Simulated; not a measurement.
# Ag6Se4Rb2, PBE: a self-consistent calculation at fixed positions

Program: an electronic-structure code (development build), plane waves with its own PAW datasets. The cell is strained, with displaced atoms. It was generated, and needn't be a real material.

## Input

Lengths are in Å, energies in eV and positions fractional. Keys for the starting density, mixing and convergence are left out.

```yaml
crystal:
  lattice:
    - [-0.024609, 4.399794, -0.027082]
    - [8.386544, -2.246396, 0.091586]
    - [3.534459, 0.02969, -8.142647]
  atoms:
    - { symbol: Ag, position: [0.052409, 0.103834, 0.619068] }
    - { symbol: Ag, position: [0.90173, 0.895941, 0.385372] }
    - { symbol: Se, position: [0.496781, 0.034402, 0.784463] }
    - { symbol: Se, position: [0.454498, 0.966865, 0.218169] }
    - { symbol: Ag, position: [0.543223, 0.155901, 0.373569] }
    - { symbol: Ag, position: [0.455472, 0.806871, 0.634362] }
    - { symbol: Ag, position: [0.66473, 0.365505, 0.562217] }
    - { symbol: Ag, position: [0.253024, 0.627231, 0.440938] }
    - { symbol: Se, position: [0.204461, 0.411472, 0.312289] }
    - { symbol: Se, position: [0.785602, 0.58645, 0.698511] }
    - { symbol: Rb, position: [0.13538, 0.250415, 0.948767] }
    - { symbol: Rb, position: [0.895607, 0.700627, 0.059342] }
kpoints:
  mp_grid: { grid: [4, 3, 3], shift: [0.5, 0.0, 0.5] }
magnetization:
  spin_polarized: false
scf:
  occupations: { method: fermi_dirac }
  lower_state_search: "off"
hamiltonian:
  pseudopotentials: { kind: paw }
  xc: pbe
basis:
  ecutwfc: 420
```

## Result

- Free energy: -73958.9027 eV per cell, -6163.2419 eV per atom (its zero depends on the PAW datasets)
- Energy extrapolated to zero smearing: -73958.8998 eV per cell
- Valence electrons: 196
- k-points at the start of the run: 18
- Spin: not polarised

Electrons near each atom are the smooth valence density's integral over a sphere (radii in Å: Ag 1.40, Se 1.40, Rb 1.40). The spheres may overlap, only waves up to 11 Å⁻¹ are summed, and the values aren't ionic charges.

| Atom | Electrons |
|---|---|
| Ag 1 | 18.08 |
| Ag 2 | 18.10 |
| Se 3 | 15.05 |
| Se 4 | 15.11 |
| Ag 5 | 18.05 |
| Ag 6 | 18.07 |
| Ag 7 | 18.06 |
| Ag 8 | 18.09 |
| Se 9 | 14.98 |
| Se 10 | 14.99 |
| Rb 11 | 7.46 |
| Rb 12 | 7.46 |

Long-wave Fourier components of the smooth valence density, as its integral over the cell times exp(-iG·r), in electrons:

| h k l | d, Å | Re | Im |
|---|---|---|---|
| 0 0 1 | 8.175 | -73.6 | 1.24 |
| 0 1 0 | 7.712 | 21.5 | 0.70 |
| 0 1 1 | 7.177 | 1.05 | -2.22 |
| 0 1 -1 | 4.760 | 5.70 | 1.18 |
| 0 1 2 | 4.388 | -9.83 | 1.60 |
| 1 -1 0 | 4.247 | -18.1 | -2.56 |
| 1 0 0 | 4.214 | -21.0 | -2.91 |
| 0 2 1 | 4.171 | 20.4 | -5.59 |
| 0 0 2 | 4.087 | -11.5 | 0.86 |
| 1 0 1 | 3.940 | -11.5 | -5.05 |
| 1 -1 -1 | 3.926 | -7.29 | -8.93 |
| 0 2 0 | 3.856 | 13.3 | -7.21 |
| 1 -1 1 | 3.630 | 14.9 | 0.88 |
| 0 2 2 | 3.588 | -32.4 | 4.79 |

This state isn't known to be the ground state.
